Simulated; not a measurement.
# Au2Lu2Tm2, PBE: a self-consistent calculation at fixed positions

Program: an electronic-structure code (development build), plane waves with its own PAW datasets. The cell is a known structure type with other elements put in, at an estimated volume. It was generated, and needn't be a real material.

## Input

Lengths are in Å, energies in eV and positions fractional. Keys for the starting density, mixing and convergence are left out.

```yaml
crystal:
  lattice:
    - [2.13793, 3.703, 0.0]
    - [-2.13793, 3.703, 0.0]
    - [0.0, 0.0, 8.967709]
  atoms:
    - { symbol: Au, position: [0.3333, 0.3334, 0.25] }
    - { symbol: Au, position: [0.6666, 0.6667, 0.75] }
    - { symbol: Lu, position: [0.0, 0.0, 0.0] }
    - { symbol: Lu, position: [0.0, 0.0, 0.5] }
    - { symbol: Tm, position: [0.3333, 0.3334, 0.75] }
    - { symbol: Tm, position: [0.6666, 0.6667, 0.25] }
kpoints:
  mp_grid: { grid: [5, 5, 2], shift: [0.0, 0.0, 0.0] }
magnetization:
  spin_polarized: false
scf:
  occupations: { method: methfessel_paxton, width: 0.0331 }
  lower_state_search: "off"
hamiltonian:
  pseudopotentials: { kind: paw }
  xc: pbe
basis:
  ecutwfc: 420
```

## Result

- Free energy: -81584.4497 eV per cell, -13597.4083 eV per atom (its zero depends on the PAW datasets)
- Energy extrapolated to zero smearing: -81584.4496 eV per cell
- Valence electrons: 134
- k-points at the start of the run: 18
- Spin: not polarised

Electrons near each atom are the smooth valence density's integral over a sphere (radii in Å: Au 1.40, Lu 1.40, Tm 1.40). The spheres may overlap, only waves up to 11 Å⁻¹ are summed, and the values aren't ionic charges.

| Atom | Electrons |
|---|---|
| Au 1 | 18.22 |
| Au 2 | 18.22 |
| Lu 3 | 22.77 |
| Lu 4 | 22.77 |
| Tm 5 | 21.50 |
| Tm 6 | 21.50 |

Long-wave Fourier components of the smooth valence density, as its integral over the cell times exp(-iG·r), in electrons:

| h k l | d, Å | Re | Im |
|---|---|---|---|
| 0 0 2 | 4.484 | -27.2 | 0.00 |
| 0 1 0 | 3.703 | 6.86 | 0.01 |
| 1 0 0 | 3.703 | 6.86 | -0.01 |
| 1 1 0 | 3.703 | 6.87 | 0.00 |
| 0 1 1 | 3.423 | 6.78 | 0.00 |
| 0 1 -1 | 3.423 | -6.78 | 0.00 |
| 1 0 1 | 3.423 | 6.78 | 0.00 |
| 1 0 -1 | 3.423 | -6.78 | 0.00 |
| 1 1 1 | 3.423 | -6.78 | 0.00 |
| 1 1 -1 | 3.423 | 6.78 | 0.00 |
| 0 1 2 | 2.855 | 59.6 | -0.01 |
| 0 1 -2 | 2.855 | 59.6 | -0.01 |
| 1 0 2 | 2.855 | 59.6 | 0.01 |
| 1 0 -2 | 2.855 | 59.6 | 0.01 |

This state isn't known to be the ground state.
